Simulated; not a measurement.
# MgBrF6, r2SCAN: a self-consistent calculation at fixed positions

Program: an electronic-structure code (development build), plane waves with its own PAW datasets. The cell is a known structure type with other elements put in, then strained and with its atoms displaced. It was generated, and needn't be a real material.

## Input

Lengths are in Å, energies in eV and positions fractional. Keys for the starting density, mixing and convergence are left out.

```yaml
crystal:
  lattice:
    - [2.632212, 4.416263, 0.070757]
    - [-2.587624, 4.390521, 0.035765]
    - [-2.571471, 1.509434, 4.693636]
  atoms:
    - { symbol: Mg, position: [0.002021, 0.9884, 0.00987] }
    - { symbol: Br, position: [0.502542, 0.004369, 0.481812] }
    - { symbol: F, position: [0.247028, 0.86973, 0.763247] }
    - { symbol: F, position: [0.885877, 0.513744, 0.734194] }
    - { symbol: F, position: [0.633343, 0.133511, 0.771606] }
    - { symbol: F, position: [0.727602, 0.154916, 0.241218] }
    - { symbol: F, position: [0.083502, 0.545634, 0.224228] }
    - { symbol: F, position: [0.369741, 0.85775, 0.225165] }
kpoints:
  mp_grid: { grid: [4, 5, 4], shift: [0.5, 0.0, 0.5] }
magnetization:
  spin_polarized: false
scf:
  occupations: { method: fermi_dirac }
  lower_state_search: "off"
hamiltonian:
  pseudopotentials: { kind: paw }
  xc: r2scan
basis:
  ecutwfc: 500
```

## Result

- Free energy: -9573.5351 eV per cell, -1196.6919 eV per atom (its zero depends on the PAW datasets)
- Energy extrapolated to zero smearing: -9573.4528 eV per cell
- Valence electrons: 59
- k-points at the start of the run: 40
- Spin: not polarised

Electrons near each atom are the smooth valence density's integral over a sphere (radii in Å: Mg 1.40, Br 1.40, F 0.96). The spheres may overlap, only waves up to 11 Å⁻¹ are summed, and the values aren't ionic charges.

| Atom | Electrons |
|---|---|
| Mg 1 | 10.30 |
| Br 2 | 5.91 |
| F 3 | 6.66 |
| F 4 | 6.63 |
| F 5 | 6.67 |
| F 6 | 6.68 |
| F 7 | 6.69 |
| F 8 | 6.69 |

Long-wave Fourier components of the smooth valence density, as its integral over the cell times exp(-iG·r), in electrons:

| h k l | d, Å | Re | Im |
|---|---|---|---|
| 0 0 1 | 4.692 | 7.06 | -0.88 |
| 1 0 0 | 4.324 | 4.88 | 0.85 |
| 0 1 1 | 4.262 | 6.54 | 1.11 |
| 1 1 0 | 4.174 | 5.50 | 1.57 |
| 1 1 1 | 3.773 | 15.6 | 0.23 |
| 0 1 0 | 3.772 | 14.5 | 2.41 |
| 1 0 -1 | 3.757 | 14.0 | -1.52 |
| 1 0 1 | 2.806 | 4.88 | -1.00 |
| 0 1 2 | 2.766 | 7.50 | 1.41 |
| 1 1 -1 | 2.718 | 5.84 | 1.99 |
| 1 -1 -1 | 2.610 | -4.72 | -2.16 |
| 2 1 0 | 2.569 | -9.00 | -0.41 |
| 1 2 1 | 2.548 | -3.72 | 1.42 |
| 1 1 2 | 2.398 | 2.44 | 0.59 |

This state isn't known to be the ground state.
